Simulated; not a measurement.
# F6Cr2K2, r2SCAN: a self-consistent calculation at fixed positions

Program: an electronic-structure code (development build), plane waves with its own PAW datasets. The cell is strained, with displaced atoms. It was generated, and needn't be a real material.

## Input

Lengths are in Å, energies in eV and positions fractional. Keys for the starting density, mixing and convergence are left out.

```yaml
crystal:
  lattice:
    - [-3.023879, 3.016687, 3.970698]
    - [3.024671, -3.033488, 3.983971]
    - [3.028945, 3.038554, -3.983374]
  atoms:
    - { symbol: F, position: [0.74866, 0.255968, 0.49537] }
    - { symbol: F, position: [0.252098, 0.750806, 0.504372] }
    - { symbol: Cr, position: [0.498668, 0.000305, 0.496662] }
    - { symbol: Cr, position: [0.00032, 0.494961, 0.501977] }
    - { symbol: K, position: [0.244644, 0.231057, 0.988361] }
    - { symbol: K, position: [0.745978, 0.731217, 0.988278] }
    - { symbol: F, position: [0.732576, 0.222494, 0.963878] }
    - { symbol: F, position: [0.24408, 0.271903, 0.506066] }
    - { symbol: F, position: [0.267778, 0.756169, 0.030075] }
    - { symbol: F, position: [0.777767, 0.724389, 0.495] }
kpoints:
  mp_grid: { grid: [4, 4, 4], shift: [0.0, 0.0, 0.0] }
magnetization:
  spin_polarized: false
scf:
  occupations: { method: fermi_dirac }
  lower_state_search: "off"
hamiltonian:
  pseudopotentials: { kind: paw }
  xc: r2scan
basis:
  ecutwfc: 500
```

## Result

- Free energy: -14714.2845 eV per cell, -1471.4284 eV per atom (its zero depends on the PAW datasets)
- Energy extrapolated to zero smearing: -14714.0678 eV per cell
- Valence electrons: 88
- k-points at the start of the run: 36
- Spin: not polarised

Electrons near each atom are the smooth valence density's integral over a sphere (radii in Å: F 0.96, Cr 1.40, K 1.40). The spheres may overlap, only waves up to 11 Å⁻¹ are summed, and the values aren't ionic charges.

| Atom | Electrons |
|---|---|
| F 1 | 6.77 |
| F 2 | 6.76 |
| Cr 3 | 13.40 |
| Cr 4 | 13.60 |
| K 5 | 7.81 |
| K 6 | 7.81 |
| F 7 | 6.73 |
| F 8 | 6.74 |
| F 9 | 6.73 |
| F 10 | 6.74 |

Long-wave Fourier components of the smooth valence density, as its integral over the cell times exp(-iG·r), in electrons:

| h k l | d, Å | Re | Im |
|---|---|---|---|
| 0 1 -1 | 4.828 | 0.73 | 0.71 |
| 0 1 0 | 4.818 | -0.75 | -0.30 |
| 1 0 -1 | 4.817 | -0.71 | -0.16 |
| 1 0 0 | 4.808 | -0.16 | -0.22 |
| 0 0 1 | 4.285 | -22.2 | 1.13 |
| 1 -1 0 | 4.277 | -22.3 | -1.26 |
| 1 1 -1 | 3.977 | 21.6 | -0.41 |
| 1 -1 1 | 3.028 | 18.4 | 1.37 |
| 1 -1 -1 | 3.027 | 18.5 | 0.03 |
| 1 1 -2 | 2.919 | -17.6 | 0.38 |
| 0 2 -1 | 2.917 | -17.5 | -3.51 |
| 1 1 0 | 2.911 | -17.5 | -0.72 |
| 2 0 -1 | 2.908 | -17.7 | -1.15 |
| 0 1 -2 | 2.568 | -4.56 | -0.94 |

This state isn't known to be the ground state.
